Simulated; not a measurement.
# FeBr2, revPBE: a self-consistent calculation at fixed positions

Program: an electronic-structure code (development build), plane waves with its own PAW datasets. The cell is a known structure type with other elements put in, at an estimated volume. It was generated, and needn't be a real material.

## Input

Lengths are in Å, energies in eV and positions fractional. Keys for the starting density, mixing and convergence are left out.

```yaml
crystal:
  lattice:
    - [3.794809, 0.0, 0.0]
    - [-1.897404, 3.286406, 0.0]
    - [-1.897404, 1.095469, 6.197796]
  atoms:
    - { symbol: Fe, position: [0.0, 0.0, 0.0] }
    - { symbol: Br, position: [0.25, 0.75, 0.75] }
    - { symbol: Br, position: [0.75, 0.25, 0.25] }
kpoints:
  mp_grid: { grid: [6, 6, 3], shift: [0.5, 0.5, 0.5] }
magnetization:
  spin_polarized: false
scf:
  occupations: { method: fermi_dirac }
  lower_state_search: "off"
hamiltonian:
  pseudopotentials: { kind: paw }
  xc: revpbe
basis:
  ecutwfc: 420
```

## Result

- Free energy: -10059.0331 eV per cell, -3353.0110 eV per atom (its zero depends on the PAW datasets)
- Energy extrapolated to zero smearing: -10058.9820 eV per cell
- Valence electrons: 30
- k-points at the start of the run: 33
- Spin: not polarised

Electrons near each atom are the smooth valence density's integral over a sphere (radii in Å: Fe 1.40, Br 1.40). The spheres may overlap, only waves up to 11 Å⁻¹ are summed, and the values aren't ionic charges.

| Atom | Electrons |
|---|---|
| Fe 1 | 15.12 |
| Br 2 | 6.03 |
| Br 3 | 6.03 |

Long-wave Fourier components of the smooth valence density, as the integral over the cell of the density times exp(-iG·r), in electrons:

| h k l | d, Å | Re | Im |
|---|---|---|---|
| 0 0 1 | 6.198 | 14.6 | 0.00 |
| 1 0 0 | 3.236 | 11.8 | 0.00 |
| 1 -1 -1 | 3.236 | 11.8 | 0.00 |
| 0 1 0 | 3.236 | 11.8 | 0.00 |
| 0 0 2 | 3.099 | 5.61 | 0.00 |
| 1 0 -1 | 3.099 | 5.59 | 0.00 |
| 1 -1 0 | 3.099 | 5.59 | 0.00 |
| 0 1 1 | 3.099 | 5.59 | 0.00 |
| 1 0 1 | 2.683 | 15.1 | 0.00 |
| 0 1 -1 | 2.683 | 15.1 | 0.00 |
| 1 -1 -2 | 2.683 | 15.1 | 0.00 |
| 0 1 2 | 2.463 | 10.0 | 0.00 |
| 1 -1 1 | 2.463 | 10.0 | 0.00 |
| 1 0 -2 | 2.463 | 10.0 | 0.00 |

This state isn't known to be the ground state. Spin polarisation was switched off, and a magnetic state may lie much lower.
